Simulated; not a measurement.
# Cs2NaVCl6, a composed functional: a self-consistent calculation at fixed positions

Program: an electronic-structure code (development build), plane waves with its own PAW datasets. The cell is disordered. It was generated, and needn't be a real material.

## Input

Lengths are in Å, energies in eV and positions fractional. Keys for the starting density, mixing and convergence are left out.

```yaml
crystal:
  lattice:
    - [6.548324, -0.05833, 0.122639]
    - [-0.165351, 6.546166, -0.864647]
    - [0.994358, 0.555972, 7.194219]
  atoms:
    - { symbol: Cs, position: [0.801683, 0.736395, 0.064536] }
    - { symbol: Cs, position: [0.260518, 0.361876, 0.237359] }
    - { symbol: Na, position: [0.501097, 0.46448, 0.705456] }
    - { symbol: V, position: [0.085991, 0.875126, 0.461549] }
    - { symbol: Cl, position: [0.462499, 0.061626, 0.526527] }
    - { symbol: Cl, position: [0.949189, 0.513208, 0.634823] }
    - { symbol: Cl, position: [0.68473, 0.085612, 0.773327] }
    - { symbol: Cl, position: [0.757902, 0.2305, 0.223281] }
    - { symbol: Cl, position: [0.301233, 0.005184, 0.874926] }
    - { symbol: Cl, position: [0.981429, 0.276174, 0.88206] }
kpoints:
  mp_grid: { grid: [3, 3, 3], shift: [0.0, 0.5, 0.5] }
magnetization:
  spin_polarized: false
scf:
  occupations: { method: fermi_dirac }
  lower_state_search: "off"
hamiltonian:
  pseudopotentials: { kind: paw }
  xc:
    exchange: { pbe: { weight: 1.0, kappa: 0.462, mu: 0.2261 } }
    correlation: lda
basis:
  ecutwfc: 420
```

## Result

- Free energy: -22449.3834 eV per cell, -2244.9383 eV per atom (its zero depends on the PAW datasets)
- Energy extrapolated to zero smearing: -22449.0696 eV per cell
- Valence electrons: 82
- k-points at the start of the run: 14
- Spin: not polarised

Electrons near each atom are the smooth valence density's integral over a sphere (radii in Å: Cs 1.40, Na 1.40, V 1.40, Cl 1.28). The spheres may overlap, only waves up to 11 Å⁻¹ are summed, and the values aren't ionic charges.

| Atom | Electrons |
|---|---|
| Cs 1 | 6.69 |
| Cs 2 | 6.70 |
| Na 3 | 8.11 |
| V 4 | 11.49 |
| Cl 5 | 6.19 |
| Cl 6 | 6.19 |
| Cl 7 | 6.18 |
| Cl 8 | 6.20 |
| Cl 9 | 6.18 |
| Cl 10 | 6.21 |

Long-wave Fourier components of the smooth valence density, as the integral over the cell of the density times exp(-iG·r), in electrons:

| h k l | d, Å | Re | Im |
|---|---|---|---|
| 0 0 1 | 7.187 | -5.74 | 9.50 |
| 0 1 0 | 6.592 | 6.06 | -9.56 |
| 1 0 0 | 6.469 | 5.45 | 0.99 |
| 1 0 1 | 5.220 | -2.91 | 1.78 |
| 0 1 -1 | 4.989 | -5.52 | -4.59 |
| 0 1 1 | 4.736 | -0.79 | -6.78 |
| 1 -1 0 | 4.683 | -2.92 | -12.1 |
| 1 1 0 | 4.554 | 1.74 | 4.00 |
| 1 0 -1 | 4.480 | 1.12 | 14.5 |
| 1 -1 1 | 4.218 | 5.36 | 8.76 |
| 1 1 1 | 3.977 | -2.71 | -7.56 |
| 1 1 -1 | 3.728 | -13.1 | -7.06 |
| 1 -1 -1 | 3.683 | 1.66 | 15.6 |
| 0 0 2 | 3.593 | -3.29 | -0.28 |

This state isn't known to be the ground state.
